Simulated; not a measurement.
# Cu2O4Ca4Cl4, r2SCAN: a self-consistent calculation at fixed positions

Program: an electronic-structure code (development build), plane waves with its own PAW datasets. The cell is a slab in vacuum. It was generated, and needn't be a real material.

## Input

Lengths are in Å, energies in eV and positions fractional. Keys for the starting density, mixing and convergence are left out.

```yaml
crystal:
  lattice:
    - [3.741034, 0.0, 0.0]
    - [2.363113, 7.602187, 0.0]
    - [0.0, 0.0, 17.618879]
  atoms:
    - { symbol: Cu, position: [0.989494, 0.021641, 0.058446] }
    - { symbol: Cu, position: [0.916448, 0.149067, 0.261097] }
    - { symbol: O, position: [0.928787, 0.09481, 0.164139] }
    - { symbol: O, position: [0.857135, 0.222392, 0.38122] }
    - { symbol: O, position: [0.487937, 0.043828, 0.064078] }
    - { symbol: O, position: [0.429436, 0.16306, 0.256967] }
    - { symbol: Ca, position: [0.353727, 0.306103, 0.144402] }
    - { symbol: Ca, position: [0.255303, 0.421881, 0.362211] }
    - { symbol: Ca, position: [0.513543, 0.915374, 0.182651] }
    - { symbol: Ca, position: [0.453661, 0.028554, 0.390004] }
    - { symbol: Cl, position: [0.138224, 0.681288, 0.101168] }
    - { symbol: Cl, position: [0.076115, 0.821886, 0.307659] }
    - { symbol: Cl, position: [0.810376, 0.398515, 0.019252] }
    - { symbol: Cl, position: [0.706934, 0.515911, 0.233857] }
kpoints:
  mp_grid: { grid: [5, 3, 1], shift: [0.0, 0.0, 0.0] }
magnetization:
  spin_polarized: false
scf:
  occupations: { method: fermi_dirac }
  lower_state_search: "off"
hamiltonian:
  pseudopotentials: { kind: paw }
  xc: r2scan
basis:
  ecutwfc: 500
```

## Result

- Free energy: -27172.4884 eV per cell, -1940.8920 eV per atom (its zero depends on the PAW datasets)
- Energy extrapolated to zero smearing: -27172.3982 eV per cell
- Valence electrons: 130
- k-points at the start of the run: 8
- Spin: not polarised

Electrons near each atom are the smooth valence density's integral over a sphere (radii in Å: Cu 1.40, O 0.95, Ca 1.40, Cl 1.28). The spheres may overlap, only waves up to 11 Å⁻¹ are summed, and the values aren't ionic charges.

| Atom | Electrons |
|---|---|
| Cu 1 | 18.89 |
| Cu 2 | 19.73 |
| O 3 | 5.81 |
| O 4 | 5.64 |
| O 5 | 5.68 |
| O 6 | 5.79 |
| Ca 7 | 8.54 |
| Ca 8 | 8.35 |
| Ca 9 | 8.65 |
| Ca 10 | 8.45 |
| Cl 11 | 6.21 |
| Cl 12 | 6.28 |
| Cl 13 | 6.13 |
| Cl 14 | 6.26 |

Long-wave Fourier components of the smooth valence density, as its integral over the cell times exp(-iG·r), in electrons:

| h k l | d, Å | Re | Im |
|---|---|---|---|
| 0 0 1 | 17.619 | 27.3 | -91.3 |
| 0 0 2 | 8.809 | -19.6 | -15.3 |
| 0 1 0 | 7.602 | 37.0 | -33.8 |
| 0 1 1 | 6.980 | -11.8 | -25.6 |
| 0 1 -1 | 6.980 | 38.5 | 24.9 |
| 0 0 3 | 5.873 | 15.0 | -14.3 |
| 0 1 2 | 5.755 | 2.67 | -2.22 |
| 0 1 -2 | 5.755 | -6.14 | 22.3 |
| 0 1 3 | 4.648 | 6.13 | -15.3 |
| 0 1 -3 | 4.648 | -1.44 | 1.90 |
| 0 0 4 | 4.405 | -1.01 | -19.4 |
| 0 1 4 | 3.811 | 4.16 | -17.8 |
| 0 1 -4 | 3.811 | 5.16 | 5.95 |
| 0 2 0 | 3.801 | 17.2 | -16.2 |

This state isn't known to be the ground state.
